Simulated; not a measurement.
# O2Sb4Ba4Mn4, PBE: a self-consistent calculation at fixed positions

Program: an electronic-structure code (development build), plane waves with its own PAW datasets. The cell is strained, with displaced atoms. It was generated, and needn't be a real material.

## Input

Lengths are in Å, energies in eV and positions fractional. Keys for the starting density, mixing and convergence are left out.

```yaml
crystal:
  lattice:
    - [4.666303, -0.099171, -0.053567]
    - [-2.419036, 4.067017, 0.036569]
    - [-0.227915, 0.048078, 19.987694]
  atoms:
    - { symbol: O, position: [0.378785, 0.682014, 0.752329] }
    - { symbol: O, position: [0.713212, 0.39358, 0.247895] }
    - { symbol: Sb, position: [0.379801, 0.686008, 0.381557] }
    - { symbol: Sb, position: [0.637086, 0.271859, 0.886035] }
    - { symbol: Sb, position: [0.308277, 0.711334, 0.111554] }
    - { symbol: Sb, position: [0.70923, 0.376326, 0.617432] }
    - { symbol: Ba, position: [0.000854, 0.99242, 0.240506] }
    - { symbol: Ba, position: [0.943303, 0.98616, 0.759686] }
    - { symbol: Ba, position: [0.01589, 0.018352, 0.002032] }
    - { symbol: Ba, position: [0.982708, 0.001588, 0.507666] }
    - { symbol: Mn, position: [0.361323, 0.68772, 0.642773] }
    - { symbol: Mn, position: [0.664588, 0.334347, 0.158328] }
    - { symbol: Mn, position: [0.372964, 0.687518, 0.847042] }
    - { symbol: Mn, position: [0.669361, 0.328789, 0.340872] }
kpoints:
  mp_grid: { grid: [5, 5, 1], shift: [0.5, 0.5, 0.5] }
magnetization:
  spin_polarized: false
scf:
  occupations: { method: fermi_dirac }
  lower_state_search: "off"
hamiltonian:
  pseudopotentials: { kind: paw }
  xc: pbe
basis:
  ecutwfc: 420
```

## Result

- Free energy: -66467.3897 eV per cell, -4747.6707 eV per atom (its zero depends on the PAW datasets)
- Energy extrapolated to zero smearing: -66466.9820 eV per cell
- Valence electrons: 172
- k-points at the start of the run: 13
- Spin: not polarised

Electrons near each atom are the smooth valence density's integral over a sphere (radii in Å: O 0.95, Sb 1.40, Ba 1.40, Mn 1.40). The spheres may overlap, only waves up to 11 Å⁻¹ are summed, and the values aren't ionic charges.

| Atom | Electrons |
|---|---|
| O 1 | 5.65 |
| O 2 | 5.72 |
| Sb 3 | 13.11 |
| Sb 4 | 13.20 |
| Sb 5 | 13.17 |
| Sb 6 | 13.19 |
| Ba 7 | 7.47 |
| Ba 8 | 7.53 |
| Ba 9 | 7.38 |
| Ba 10 | 7.37 |
| Mn 11 | 14.21 |
| Mn 12 | 14.73 |
| Mn 13 | 14.59 |
| Mn 14 | 14.49 |

Long-wave Fourier components of the smooth valence density, as its integral over the cell times exp(-iG·r), in electrons:

| h k l | d, Å | Re | Im |
|---|---|---|---|
| 0 0 1 | 19.984 | 1.29 | -0.72 |
| 0 0 2 | 9.992 | -24.9 | -1.56 |
| 0 0 3 | 6.661 | -1.96 | 6.05 |
| 0 0 4 | 4.996 | -49.7 | -5.62 |
| 1 -1 0 | 4.108 | -31.1 | 2.04 |
| 1 -1 -1 | 4.042 | 19.4 | -5.53 |
| 0 1 0 | 4.015 | -22.2 | 5.05 |
| 1 -1 1 | 4.007 | -27.0 | -0.47 |
| 0 0 5 | 3.997 | 5.90 | 0.05 |
| 1 0 0 | 3.959 | -34.1 | 7.39 |
| 0 1 1 | 3.939 | -11.2 | 0.22 |
| 0 1 -1 | 3.933 | 23.8 | -5.71 |
| 1 0 -1 | 3.897 | -14.3 | 0.21 |
| 1 0 1 | 3.871 | 14.1 | -8.07 |

This state isn't known to be the ground state.
